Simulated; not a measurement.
# Eu4Mg8, PBE +U: a self-consistent calculation at fixed positions

Program: an electronic-structure code (development build), plane waves with its own PAW datasets. The cell is strained, with displaced atoms. It was generated, and needn't be a real material.

## Input

Lengths are in Å, energies in eV and positions fractional. Keys for the starting density, mixing and convergence are left out.

```yaml
crystal:
  lattice:
    - [3.183363, 5.442568, -0.000281]
    - [-3.15458, 5.42595, -0.008527]
    - [0.013337, -0.008224, 10.185172]
  atoms:
    - { symbol: Eu, position: [0.287057, 0.364787, 0.084082] }
    - { symbol: Eu, position: [0.680515, 0.687796, 0.565888] }
    - { symbol: Eu, position: [0.340526, 0.294133, 0.422986] }
    - { symbol: Eu, position: [0.688511, 0.701554, 0.92877] }
    - { symbol: Mg, position: [0.99141, 0.970574, 0.018498] }
    - { symbol: Mg, position: [0.993325, 0.976708, 0.488913] }
    - { symbol: Mg, position: [0.821719, 0.861559, 0.272294] }
    - { symbol: Mg, position: [0.152803, 0.682155, 0.726413] }
    - { symbol: Mg, position: [0.335821, 0.862488, 0.249347] }
    - { symbol: Mg, position: [0.16589, 0.183302, 0.764719] }
    - { symbol: Mg, position: [0.759066, 0.392952, 0.254416] }
    - { symbol: Mg, position: [0.708977, 0.200039, 0.759292] }
kpoints:
  mp_grid: { grid: [4, 4, 2], shift: [0.5, 0.0, 0.5] }
magnetization:
  spin_polarized: false
scf:
  occupations: { method: fermi_dirac }
hamiltonian:
  pseudopotentials: { kind: paw }
  xc: pbe
  hubbard:
    projectors: all-electron-ortho-atomic
    sites: [{ species: Eu, l: f, u_eff: 2.75 }]
basis:
  ecutwfc: 420
```

## Result

- Free energy: -50425.1868 eV per cell, -4202.0989 eV per atom (its zero depends on the PAW datasets)
- Energy extrapolated to zero smearing: -50424.8204 eV per cell
- Valence electrons: 148
- k-points at the start of the run: 16
- Spin: not polarised

Electrons near each atom are the smooth valence density's integral over a sphere (radii in Å: Eu 1.40, Mg 1.40). The spheres may overlap, only waves up to 11 Å⁻¹ are summed, and the values aren't ionic charges.

| Atom | Electrons |
|---|---|
| Eu 1 | 14.66 |
| Eu 2 | 14.65 |
| Eu 3 | 14.68 |
| Eu 4 | 14.65 |
| Mg 5 | 8.88 |
| Mg 6 | 8.92 |
| Mg 7 | 8.96 |
| Mg 8 | 8.87 |
| Mg 9 | 8.92 |
| Mg 10 | 8.85 |
| Mg 11 | 8.87 |
| Mg 12 | 8.86 |

Eigenvalues of the Hubbard occupation matrices (for one spin):

- Eu 1 4f: 0.00 0.01 0.01 0.26 1.00 1.00 1.00
- Eu 2 4f: 0.00 0.01 0.01 0.26 1.00 1.00 1.00
- Eu 3 4f: 0.00 0.01 0.01 0.26 1.00 1.00 1.00
- Eu 4 4f: 0.00 0.01 0.01 0.27 1.00 1.00 1.00

Long-wave Fourier components of the smooth valence density, as its integral over the cell times exp(-iG·r), in electrons:

| h k l | d, Å | Re | Im |
|---|---|---|---|
| 0 0 1 | 10.185 | -2.15 | -4.01 |
| 1 0 0 | 5.488 | 2.89 | 3.95 |
| 0 1 0 | 5.462 | 2.18 | 4.77 |
| 1 1 0 | 5.434 | -8.98 | 4.11 |
| 0 0 2 | 5.093 | -2.21 | 2.05 |
| 1 0 1 | 4.834 | -3.58 | 4.47 |
| 1 0 -1 | 4.828 | 10.1 | -7.63 |
| 0 1 -1 | 4.820 | 2.16 | 1.05 |
| 0 1 1 | 4.808 | -8.06 | -0.90 |
| 1 1 -1 | 4.798 | -5.82 | -0.79 |
| 1 1 1 | 4.791 | 5.26 | 0.56 |
| 1 0 2 | 3.736 | -7.42 | -2.27 |
| 0 1 -2 | 3.731 | -5.52 | 0.18 |
| 1 0 -2 | 3.730 | 5.08 | 3.93 |

This state isn't known to be the ground state.
